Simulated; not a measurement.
# LiOSb4, a composed functional: a self-consistent calculation at fixed positions

Program: an electronic-structure code (development build), plane waves with its own PAW datasets. The cell is a crystal's, with a point defect. It was generated, and needn't be a real material.

## Input

Lengths are in Å, energies in eV and positions fractional. Keys for the starting density, mixing and convergence are left out.

```yaml
crystal:
  lattice:
    - [-3.310798, 6.553948, 3.090077]
    - [3.304801, -0.106103, 3.296286]
    - [3.193756, 3.215982, 0.004942]
  atoms:
    - { symbol: Li, position: [0.986551, 0.913625, 0.038331] }
    - { symbol: O, position: [0.493526, 0.455577, 0.056862] }
    - { symbol: Sb, position: [0.098899, 0.37128, 0.26633] }
    - { symbol: Sb, position: [0.633477, 0.865909, 0.23232] }
    - { symbol: Sb, position: [0.383783, 0.118409, 0.727678] }
    - { symbol: Sb, position: [0.872783, 0.620681, 0.730548] }
kpoints:
  mp_grid: { grid: [3, 5, 5], shift: [0.5, 0.0, 0.0] }
magnetization:
  spin_polarized: false
scf:
  occupations: { method: cold, width: 0.0232 }
  lower_state_search: "off"
hamiltonian:
  pseudopotentials: { kind: paw }
  xc: { exchange: pbe, correlation: pbe }
total_charge: -2
basis:
  ecutwfc: 420
```

## Result

- Free energy: -26688.1998 eV per cell, -4448.0333 eV per atom (its zero depends on the PAW datasets)
- Energy extrapolated to zero smearing: -26688.1997 eV per cell
- Valence electrons: 71
- k-points at the start of the run: 38
- Spin: not polarised

Electrons near each atom are the smooth valence density's integral over a sphere (radii in Å: Li 1.40, O 0.95, Sb 1.40). The spheres may overlap, only waves up to 11 Å⁻¹ are summed, and the values aren't ionic charges.

| Atom | Electrons |
|---|---|
| Li 1 | 3.25 |
| O 2 | 5.48 |
| Sb 3 | 13.24 |
| Sb 4 | 13.13 |
| Sb 5 | 13.04 |
| Sb 6 | 13.24 |

Long-wave Fourier components of the smooth valence density, as its integral over the cell times exp(-iG·r), in electrons:

| h k l | d, Å | Re | Im |
|---|---|---|---|
| 1 0 0 | 7.443 | -1.77 | 2.85 |
| 0 1 0 | 3.992 | -3.31 | 0.09 |
| 1 0 1 | 3.921 | -3.09 | 0.75 |
| 0 1 1 | 3.907 | -1.59 | 3.17 |
| 1 -1 0 | 3.882 | 5.40 | -2.21 |
| 2 0 0 | 3.721 | 10.2 | 1.26 |
| 1 1 1 | 3.718 | 7.90 | 0.82 |
| 0 0 1 | 3.710 | 4.15 | -2.31 |
| 2 0 1 | 3.270 | -31.1 | -5.27 |
| 1 -1 -1 | 3.248 | -30.3 | 3.40 |
| 1 1 0 | 3.240 | -31.5 | 0.61 |
| 2 -1 0 | 3.071 | -4.76 | 3.77 |
| 2 1 1 | 2.946 | -3.53 | 2.49 |
| 1 0 -1 | 2.931 | -4.50 | 1.86 |

This state isn't known to be the ground state.
